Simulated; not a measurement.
# F5OSrPb, r2SCAN: a self-consistent calculation at fixed positions

Program: an electronic-structure code (development build), plane waves with its own PAW datasets. The cell is a crystal's, with a point defect. It was generated, and needn't be a real material.

## Input

Lengths are in Å, energies in eV and positions fractional. Keys for the starting density, mixing and convergence are left out.

```yaml
crystal:
  lattice:
    - [0.025695, 4.057847, 4.122992]
    - [4.192783, -0.064756, 4.213443]
    - [4.324436, 4.279951, -0.19641]
  atoms:
    - { symbol: F, position: [0.758634, 0.2392, 0.245845] }
    - { symbol: F, position: [0.252798, 0.748662, 0.24306] }
    - { symbol: F, position: [0.242505, 0.742969, 0.753604] }
    - { symbol: F, position: [0.762359, 0.254322, 0.734143] }
    - { symbol: F, position: [0.252663, 0.250898, 0.743389] }
    - { symbol: O, position: [0.751922, 0.751337, 0.24497] }
    - { symbol: Sr, position: [0.495065, 0.500312, 0.509512] }
    - { symbol: Pb, position: [0.001175, 0.996405, 0.991659] }
kpoints:
  mp_grid: { grid: [4, 4, 4], shift: [0.5, 0.0, 0.5] }
magnetization:
  spin_polarized: false
scf:
  occupations: { method: gaussian, width: 0.1089 }
hamiltonian:
  pseudopotentials: { kind: paw }
  xc: r2scan
basis:
  ecutwfc: 500
```

## Result

- Free energy: -20092.5939 eV per cell, -2511.5742 eV per atom (its zero depends on the PAW datasets)
- Energy extrapolated to zero smearing: -20092.5545 eV per cell
- Valence electrons: 65
- k-points at the start of the run: 32
- Spin: not polarised

Electrons near each atom are the smooth valence density's integral over a sphere (radii in Å: F 0.96, O 0.95, Sr 1.40, Pb 1.40). The spheres may overlap, only waves up to 11 Å⁻¹ are summed, and the values aren't ionic charges.

| Atom | Electrons |
|---|---|
| F 1 | 6.72 |
| F 2 | 6.74 |
| F 3 | 6.77 |
| F 4 | 6.77 |
| F 5 | 6.74 |
| O 6 | 5.44 |
| Sr 7 | 8.68 |
| Pb 8 | 12.07 |

Long-wave Fourier components of the smooth valence density, as its integral over the cell times exp(-iG·r), in electrons:

| h k l | d, Å | Re | Im |
|---|---|---|---|
| 0 0 1 | 5.105 | 3.13 | 2.00 |
| 0 1 0 | 4.899 | 3.17 | -0.83 |
| 1 1 1 | 4.800 | 3.34 | -0.18 |
| 1 0 0 | 4.759 | 4.23 | -1.37 |
| 1 1 0 | 4.258 | 29.7 | 0.54 |
| 0 1 1 | 4.243 | 27.4 | 0.72 |
| 1 0 1 | 4.192 | 27.3 | 0.18 |
| 0 1 -1 | 3.093 | 2.38 | 2.03 |
| 1 0 -1 | 3.041 | 2.19 | -0.74 |
| 1 1 2 | 3.037 | 0.01 | -0.59 |
| 1 2 1 | 2.971 | 2.15 | -0.72 |
| 1 -1 0 | 2.930 | -0.12 | 0.93 |
| 2 1 1 | 2.892 | 1.92 | 1.35 |
| 1 1 -1 | 2.638 | 2.49 | 0.69 |

This state isn't known to be the ground state.
